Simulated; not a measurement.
# KBiN3O6, a composed functional: a self-consistent calculation at fixed positions

Program: an electronic-structure code (development build), plane waves with its own PAW datasets. The cell is a known structure type with other elements put in, at an estimated volume. It was generated, and needn't be a real material.

## Input

Lengths are in Å, energies in eV and positions fractional. Keys for the starting density, mixing and convergence are left out.

```yaml
crystal:
  lattice:
    - [5.502978, 0.0, 0.0]
    - [0.0, 5.502978, 0.0]
    - [0.0, 0.0, 5.502978]
  atoms:
    - { symbol: K, position: [0.0, 0.0, 0.0] }
    - { symbol: Bi, position: [0.5, 0.5, 0.5] }
    - { symbol: "N", position: [0.0, 0.5, 0.5] }
    - { symbol: "N", position: [0.5, 0.0, 0.5] }
    - { symbol: "N", position: [0.5, 0.5, 0.0] }
    - { symbol: O, position: [0.0, 0.24, 0.5] }
    - { symbol: O, position: [0.0, 0.76, 0.5] }
    - { symbol: O, position: [0.5, 0.0, 0.24] }
    - { symbol: O, position: [0.5, 0.0, 0.76] }
    - { symbol: O, position: [0.24, 0.5, 0.0] }
    - { symbol: O, position: [0.76, 0.5, 0.0] }
kpoints:
  mp_grid: { grid: [3, 3, 3], shift: [0.0, 0.0, 0.0] }
magnetization:
  spin_polarized: false
scf:
  occupations: { method: fermi_dirac }
  lower_state_search: "off"
hamiltonian:
  pseudopotentials: { kind: paw }
  xc:
    exchange: { pbe: { weight: 1.0, kappa: 0.47, mu: 0.1651 } }
    correlation: lyp
total_charge: -2
basis:
  ecutwfc: 420
```

## Result

- Free energy: -18274.5420 eV per cell, -1661.3220 eV per atom (its zero depends on the PAW datasets)
- Energy extrapolated to zero smearing: -18274.3278 eV per cell
- Valence electrons: 77
- k-points at the start of the run: 4
- Spin: not polarised

Electrons near each atom are the smooth valence density's integral over a sphere (radii in Å: K 1.40, Bi 1.40, N 1.02, O 0.95). The spheres may overlap, only waves up to 11 Å⁻¹ are summed, and the values aren't ionic charges.

| Atom | Electrons |
|---|---|
| K 1 | 7.83 |
| Bi 2 | 12.72 |
| N 3 | 5.08 |
| N 4 | 5.08 |
| N 5 | 5.08 |
| O 6 | 5.61 |
| O 7 | 5.61 |
| O 8 | 5.61 |
| O 9 | 5.61 |
| O 10 | 5.61 |
| O 11 | 5.61 |

Long-wave Fourier components of the smooth valence density, as its integral over the cell times exp(-iG·r), in electrons:

| h k l | d, Å | Re | Im |
|---|---|---|---|
| 0 0 1 | 5.503 | -8.37 | 0.00 |
| 0 1 0 | 5.503 | -8.37 | 0.00 |
| 1 0 0 | 5.503 | -8.37 | 0.00 |
| 0 1 1 | 3.891 | 2.14 | 0.00 |
| 0 1 -1 | 3.891 | 2.14 | 0.00 |
| 1 0 1 | 3.891 | 2.14 | 0.00 |
| 1 0 -1 | 3.891 | 2.14 | 0.00 |
| 1 1 0 | 3.891 | 2.14 | 0.00 |
| 1 -1 0 | 3.891 | 2.14 | 0.00 |
| 1 1 1 | 3.177 | 5.05 | 0.00 |
| 1 1 -1 | 3.177 | 5.05 | 0.00 |
| 1 -1 1 | 3.177 | 5.05 | 0.00 |
| 1 -1 -1 | 3.177 | 5.05 | 0.00 |
| 0 0 2 | 2.752 | 28.6 | 0.00 |

This state isn't known to be the ground state.
